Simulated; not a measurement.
# HfLi2Cl6, PBE: a self-consistent calculation at fixed positions

Program: an electronic-structure code (development build), plane waves with its own PAW datasets. The cell is a known structure type with other elements put in, at an estimated volume. It was generated, and needn't be a real material.

## Input

Lengths are in Å, energies in eV and positions fractional. Keys for the starting density, mixing and convergence are left out.

```yaml
crystal:
  lattice:
    - [3.107304, 5.382005, 0.0]
    - [-3.107304, 5.382005, 0.0]
    - [0.0, 0.0, 5.802491]
  atoms:
    - { symbol: Hf, position: [0.0, 0.0, 0.0] }
    - { symbol: Li, position: [0.3333, 0.3334, 0.5] }
    - { symbol: Li, position: [0.6667, 0.6666, 0.5] }
    - { symbol: Cl, position: [0.0, 0.3278, 0.2554] }
    - { symbol: Cl, position: [0.6722, 0.0, 0.2554] }
    - { symbol: Cl, position: [0.3278, 0.6722, 0.2554] }
    - { symbol: Cl, position: [0.6722, 0.3278, 0.7446] }
    - { symbol: Cl, position: [0.3278, 0.0, 0.7446] }
    - { symbol: Cl, position: [0.0, 0.6722, 0.7446] }
kpoints:
  mp_grid: { grid: [4, 4, 3], shift: [0.0, 0.0, 0.0] }
magnetization:
  spin_polarized: false
scf:
  occupations: { method: fermi_dirac }
  lower_state_search: "off"
hamiltonian:
  pseudopotentials: { kind: paw }
  xc: pbe
basis:
  ecutwfc: 420
```

## Result

- Free energy: -22623.8030 eV per cell, -2513.7559 eV per atom (its zero depends on the PAW datasets)
- Energy extrapolated to zero smearing: -22623.8030 eV per cell
- Valence electrons: 74
- k-points at the start of the run: 17
- Spin: not polarised

Electrons near each atom are the smooth valence density's integral over a sphere (radii in Å: Hf 1.40, Li 1.40, Cl 1.28). The spheres may overlap, only waves up to 11 Å⁻¹ are summed, and the values aren't ionic charges.

| Atom | Electrons |
|---|---|
| Hf 1 | 23.74 |
| Li 2 | 2.69 |
| Li 3 | 2.69 |
| Cl 4 | 6.26 |
| Cl 5 | 6.26 |
| Cl 6 | 6.26 |
| Cl 7 | 6.26 |
| Cl 8 | 6.26 |
| Cl 9 | 6.26 |

Long-wave Fourier components of the smooth valence density, as its integral over the cell times exp(-iG·r), in electrons:

| h k l | d, Å | Re | Im |
|---|---|---|---|
| 0 0 1 | 5.803 | 16.6 | 0.00 |
| 0 1 0 | 5.382 | 20.5 | 0.00 |
| 1 0 0 | 5.382 | 20.5 | 0.00 |
| 1 1 0 | 5.382 | 20.5 | 0.00 |
| 0 1 1 | 3.946 | 21.8 | 0.00 |
| 0 1 -1 | 3.946 | 21.8 | 0.00 |
| 1 0 1 | 3.946 | 21.8 | 0.00 |
| 1 0 -1 | 3.946 | 21.8 | 0.00 |
| 1 1 1 | 3.946 | 21.8 | 0.00 |
| 1 1 -1 | 3.946 | 21.8 | 0.00 |
| 1 -1 0 | 3.107 | 10.3 | 0.00 |
| 1 2 0 | 3.107 | 10.3 | 0.00 |
| 2 1 0 | 3.107 | 10.3 | 0.00 |
| 0 0 2 | 2.901 | 0.39 | 0.00 |

This state isn't known to be the ground state.
